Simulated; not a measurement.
# NdBe, PBE: a self-consistent calculation at fixed positions

Program: an electronic-structure code (development build), plane waves with its own PAW datasets. The cell is a known structure type with other elements put in, at an estimated volume. It was generated, and needn't be a real material.

## Input

Lengths are in Å, energies in eV and positions fractional. Keys for the starting density, mixing and convergence are left out.

```yaml
crystal:
  lattice:
    - [0.0, 2.766946, 2.766946]
    - [2.766946, 0.0, 2.766946]
    - [2.766946, 2.766946, 0.0]
  atoms:
    - { symbol: Nd, position: [0.0, 0.0, 0.0] }
    - { symbol: Be, position: [0.5, 0.5, 0.5] }
kpoints:
  mp_grid: { grid: [6, 6, 6], shift: [0.0, 0.0, 0.0] }
magnetization:
  spin_polarized: false
scf:
  occupations: { method: fermi_dirac }
  lower_state_search: "off"
hamiltonian:
  pseudopotentials: { kind: paw }
  xc: pbe
basis:
  ecutwfc: 420
```

## Result

- Free energy: -7420.7502 eV per cell, -3710.3751 eV per atom (its zero depends on the PAW datasets)
- Energy extrapolated to zero smearing: -7420.4589 eV per cell
- Valence electrons: 16
- k-points at the start of the run: 16
- Spin: not polarised

Electrons near each atom are the smooth valence density's integral over a sphere (radii in Å: Nd 1.40, Be 1.31). The spheres may overlap, only waves up to 11 Å⁻¹ are summed, and the values aren't ionic charges.

| Atom | Electrons |
|---|---|
| Nd 1 | 11.60 |
| Be 2 | 1.82 |

Long-wave Fourier components of the smooth valence density, as its integral over the cell times exp(-iG·r), in electrons:

| h k l | d, Å | Re | Im |
|---|---|---|---|
| 0 0 1 | 3.195 | 6.35 | 0.00 |
| 0 1 0 | 3.195 | 6.35 | 0.00 |
| 1 0 0 | 3.195 | 6.35 | 0.00 |
| 1 1 1 | 3.195 | 6.35 | 0.00 |
| 0 1 1 | 2.767 | 6.24 | 0.00 |
| 1 0 1 | 2.767 | 6.24 | 0.00 |
| 1 1 0 | 2.767 | 6.24 | 0.00 |
| 0 1 -1 | 1.956 | 2.98 | 0.00 |
| 1 0 -1 | 1.956 | 2.98 | 0.00 |
| 1 1 2 | 1.956 | 2.98 | 0.00 |
| 1 2 1 | 1.956 | 2.98 | 0.00 |
| 1 -1 0 | 1.956 | 2.98 | 0.00 |
| 2 1 1 | 1.956 | 2.98 | 0.00 |
| 0 1 2 | 1.669 | 1.80 | 0.00 |

This state isn't known to be the ground state.
